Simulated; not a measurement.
# Na2Ta2Ge2O10, a composed functional: a self-consistent calculation at fixed positions

Program: an electronic-structure code (development build), plane waves with its own PAW datasets. The cell is a known structure type with other elements put in, at an estimated volume, with no exact symmetry. It was generated, and needn't be a real material.

## Input

Lengths are in Å, energies in eV and positions fractional. Keys for the starting density, mixing and convergence are left out.

```yaml
crystal:
  lattice:
    - [3.47477786, 4.65016569, -0.00525548]
    - [3.50062231, -4.66999547, 0.08466836]
    - [3.09555697, 0.05873313, -6.86473373]
  atoms:
    - { symbol: Na, position: [0.316134, 0.665355, 0.251352] }
    - { symbol: Na, position: [0.678223, 0.32652, 0.74562] }
    - { symbol: Ta, position: [0.995359, 0.006128, 0.004767] }
    - { symbol: Ta, position: [0.014996, 0.996298, 0.500587] }
    - { symbol: Ge, position: [0.318855, 0.679982, 0.749809] }
    - { symbol: Ge, position: [0.685839, 0.327795, 0.240775] }
    - { symbol: O, position: [0.065627, 0.93574, 0.243772] }
    - { symbol: O, position: [0.936435, 0.063984, 0.748607] }
    - { symbol: O, position: [0.638438, 0.762312, 0.589412] }
    - { symbol: O, position: [0.238424, 0.365459, 0.919687] }
    - { symbol: O, position: [0.369766, 0.253013, 0.409937] }
    - { symbol: O, position: [0.7534, 0.63499, 0.090756] }
    - { symbol: O, position: [0.299511, 0.888934, 0.894764] }
    - { symbol: O, position: [0.101349, 0.696211, 0.61875] }
    - { symbol: O, position: [0.693969, 0.113492, 0.11213] }
    - { symbol: O, position: [0.899226, 0.304281, 0.384883] }
kpoints:
  mp_grid: { grid: [4, 4, 3], shift: [0.0, 0.5, 0.0] }
magnetization:
  spin_polarized: false
scf:
  occupations: { method: methfessel_paxton, width: 0.0144 }
  lower_state_search: "off"
hamiltonian:
  pseudopotentials: { kind: paw }
  xc: { exchange: pbe, correlation: none }
basis:
  ecutwfc: 420
```

## Result

- Free energy: -36692.1948 eV per cell, -2293.2622 eV per atom (its zero depends on the PAW datasets)
- Energy extrapolated to zero smearing: -36692.1948 eV per cell
- Valence electrons: 132
- k-points at the start of the run: 24
- Spin: not polarised

Electrons near each atom are the smooth valence density's integral over a sphere (radii in Å: Na 1.40, Ta 1.40, Ge 1.40, O 0.95). The spheres may overlap, only waves up to 11 Å⁻¹ are summed, and the values aren't ionic charges.

| Atom | Electrons |
|---|---|
| Na 1 | 8.26 |
| Na 2 | 8.24 |
| Ta 3 | 11.48 |
| Ta 4 | 11.44 |
| Ge 5 | 14.28 |
| Ge 6 | 14.49 |
| O 7 | 5.79 |
| O 8 | 5.77 |
| O 9 | 5.73 |
| O 10 | 5.72 |
| O 11 | 5.74 |
| O 12 | 5.75 |
| O 13 | 5.71 |
| O 14 | 5.75 |
| O 15 | 5.77 |
| O 16 | 5.68 |

Long-wave Fourier components of the smooth valence density, as its integral over the cell times exp(-iG·r), in electrons:

| h k l | d, Å | Re | Im |
|---|---|---|---|
| 0 0 1 | 6.899 | 1.13 | -0.71 |
| 0 1 0 | 5.303 | 9.29 | -0.15 |
| 1 0 0 | 5.239 | 11.9 | -0.52 |
| 1 0 1 | 5.086 | 12.3 | 0.64 |
| 0 1 1 | 5.064 | -13.3 | 0.11 |
| 1 -1 0 | 4.659 | -0.50 | -0.42 |
| 1 -1 1 | 3.896 | -13.0 | 0.11 |
| 1 -1 -1 | 3.827 | 11.6 | 1.34 |
| 0 1 -1 | 3.672 | 16.6 | -1.71 |
| 1 0 -1 | 3.622 | -15.5 | 0.95 |
| 1 1 1 | 3.480 | 0.68 | -0.25 |
| 1 0 2 | 3.473 | 37.0 | -1.19 |
| 0 0 2 | 3.449 | -17.6 | -2.80 |
| 0 1 2 | 3.441 | 36.3 | -1.07 |

This state isn't known to be the ground state.
